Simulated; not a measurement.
# Se3Hg, r2SCAN: a self-consistent calculation at fixed positions

Program: an electronic-structure code (development build), plane waves with its own PAW datasets. The system is an isolated atom, molecule or cluster in a periodic box.

## Input

Lengths are in Å, energies in eV and positions fractional. Keys for the starting density, mixing and convergence are left out.

```yaml
crystal:
  lattice:
    - [14.097729, 0.0, 0.0]
    - [0.0, 14.550337, 0.0]
    - [0.0, 0.0, 12.728993]
  atoms:
    - { symbol: Se, position: [0.653246435, 0.596509268, 0.615960371] }
    - { symbol: Hg, position: [0.493798246, 0.524600433, 0.466543574] }
    - { symbol: Se, position: [0.346753565, 0.664032679, 0.389538398] }
    - { symbol: Se, position: [0.504177147, 0.335967321, 0.384039629] }
kpoints:
  mp_grid: { grid: [1, 1, 1], shift: [0.0, 0.0, 0.0] }
magnetization:
  spin_polarized: false
scf:
  occupations: { method: fermi_dirac }
  lower_state_search: "off"
hamiltonian:
  pseudopotentials: { kind: paw }
  xc: r2scan
basis:
  ecutwfc: 500
```

## Result

- Free energy: -30254.4873 eV per cell, -7563.6218 eV per atom (its zero depends on the PAW datasets)
- Energy extrapolated to zero smearing: -30254.1102 eV per cell
- Valence electrons: 68
- k-points at the start of the run: 1
- Spin: not polarised

Electrons near each atom are the smooth valence density's integral over a sphere (radii in Å: Se 1.40, Hg 1.40). The spheres may overlap, only waves up to 11 Å⁻¹ are summed, and the values aren't ionic charges.

| Atom | Electrons |
|---|---|
| Se 1 | 14.52 |
| Hg 2 | 18.32 |
| Se 3 | 14.52 |
| Se 4 | 14.54 |

Long-wave Fourier components of the smooth valence density, as its integral over the cell times exp(-iG·r), in electrons:

| h k l | d, Å | Re | Im |
|---|---|---|---|
| 0 1 0 | 14.550 | -48.3 | 11.9 |
| 1 0 0 | 14.098 | -53.0 | -0.34 |
| 0 0 1 | 12.729 | -54.2 | -14.0 |
| 1 1 0 | 10.125 | 42.5 | -5.64 |
| 1 -1 0 | 10.125 | 34.2 | -1.08 |
| 0 1 1 | 9.580 | 34.0 | -3.83 |
| 0 1 -1 | 9.580 | 45.1 | -15.5 |
| 1 0 1 | 9.448 | 26.7 | 14.6 |
| 1 0 -1 | 9.448 | 59.3 | -13.2 |
| 1 1 1 | 7.924 | -18.1 | -14.1 |
| 1 1 -1 | 7.924 | -52.7 | 23.3 |
| 1 -1 1 | 7.924 | -24.6 | 4.26 |
| 1 -1 -1 | 7.924 | -33.2 | -4.91 |
| 0 2 0 | 7.275 | 8.53 | -19.4 |

This state isn't known to be the ground state.
